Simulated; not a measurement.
# Si4La4Ru4, PBE: a self-consistent calculation at fixed positions

Program: an electronic-structure code (development build), plane waves with its own PAW datasets. The cell matches entry 1536459 of the Crystallography Open Database, at 1.050 times its volume per atom.

## Input

Lengths are in Å, energies in eV and positions fractional. Keys for the starting density, mixing and convergence are left out.

```yaml
crystal:
  lattice:
    - [4.27950725, 4.27950725, 0.0]
    - [4.27950725, -4.27950725, 0.0]
    - [0.0, 0.0, 7.19314944]
  atoms:
    - { symbol: Si, position: [0.25, 0.0, 0.175] }
    - { symbol: Si, position: [0.75, 0.5, 0.175] }
    - { symbol: Si, position: [0.25, 0.5, 0.825] }
    - { symbol: Si, position: [0.75, 0.0, 0.825] }
    - { symbol: La, position: [0.25, 0.0, 0.679] }
    - { symbol: La, position: [0.75, 0.5, 0.679] }
    - { symbol: La, position: [0.25, 0.5, 0.321] }
    - { symbol: La, position: [0.75, 0.0, 0.321] }
    - { symbol: Ru, position: [0.0, 0.75, 0.0] }
    - { symbol: Ru, position: [0.5, 0.25, 0.0] }
    - { symbol: Ru, position: [0.0, 0.25, 0.0] }
    - { symbol: Ru, position: [0.5, 0.75, 0.0] }
kpoints:
  mp_grid: { grid: [3, 3, 3], shift: [0.0, 0.0, 0.0] }
magnetization:
  spin_polarized: false
scf:
  occupations: { method: fermi_dirac }
hamiltonian:
  pseudopotentials: { kind: paw }
  xc: pbe
basis:
  ecutwfc: 420
```

## Result

- Free energy: -51067.7952 eV per cell, -4255.6496 eV per atom (its zero depends on the PAW datasets)
- Energy extrapolated to zero smearing: -51067.6544 eV per cell
- Valence electrons: 124
- k-points at the start of the run: 6
- Spin: not polarised

Electrons near each atom are the smooth valence density's integral over a sphere (radii in Å: Si 1.40, La 1.40, Ru 1.40). The spheres may overlap, only waves up to 11 Å⁻¹ are summed, and the values aren't ionic charges.

| Atom | Electrons |
|---|---|
| Si 1 | 3.62 |
| Si 2 | 3.62 |
| Si 3 | 3.62 |
| Si 4 | 3.62 |
| La 5 | 8.25 |
| La 6 | 8.25 |
| La 7 | 8.25 |
| La 8 | 8.25 |
| Ru 9 | 15.29 |
| Ru 10 | 15.29 |
| Ru 11 | 15.29 |
| Ru 12 | 15.29 |

Long-wave Fourier components of the smooth valence density, as its integral over the cell times exp(-iG·r), in electrons:

| h k l | d, Å | Re | Im |
|---|---|---|---|
| 0 0 1 | 7.193 | 48.9 | 0.00 |
| 1 1 1 | 3.678 | 13.3 | 0.00 |
| 1 1 -1 | 3.678 | -13.3 | 0.00 |
| 1 -1 1 | 3.678 | 13.3 | 0.00 |
| 1 -1 -1 | 3.678 | -13.3 | 0.00 |
| 0 0 2 | 3.597 | 27.0 | 0.00 |
| 0 2 0 | 3.026 | -18.3 | 0.00 |
| 2 0 0 | 3.026 | 18.3 | 0.00 |
| 0 2 1 | 2.789 | -40.6 | 0.00 |
| 0 2 -1 | 2.789 | -40.6 | 0.00 |
| 2 0 1 | 2.789 | 40.6 | 0.00 |
| 2 0 -1 | 2.789 | 40.6 | 0.00 |
| 1 1 2 | 2.753 | -13.0 | 0.00 |
| 1 1 -2 | 2.753 | 13.0 | 0.00 |

This state isn't known to be the ground state.
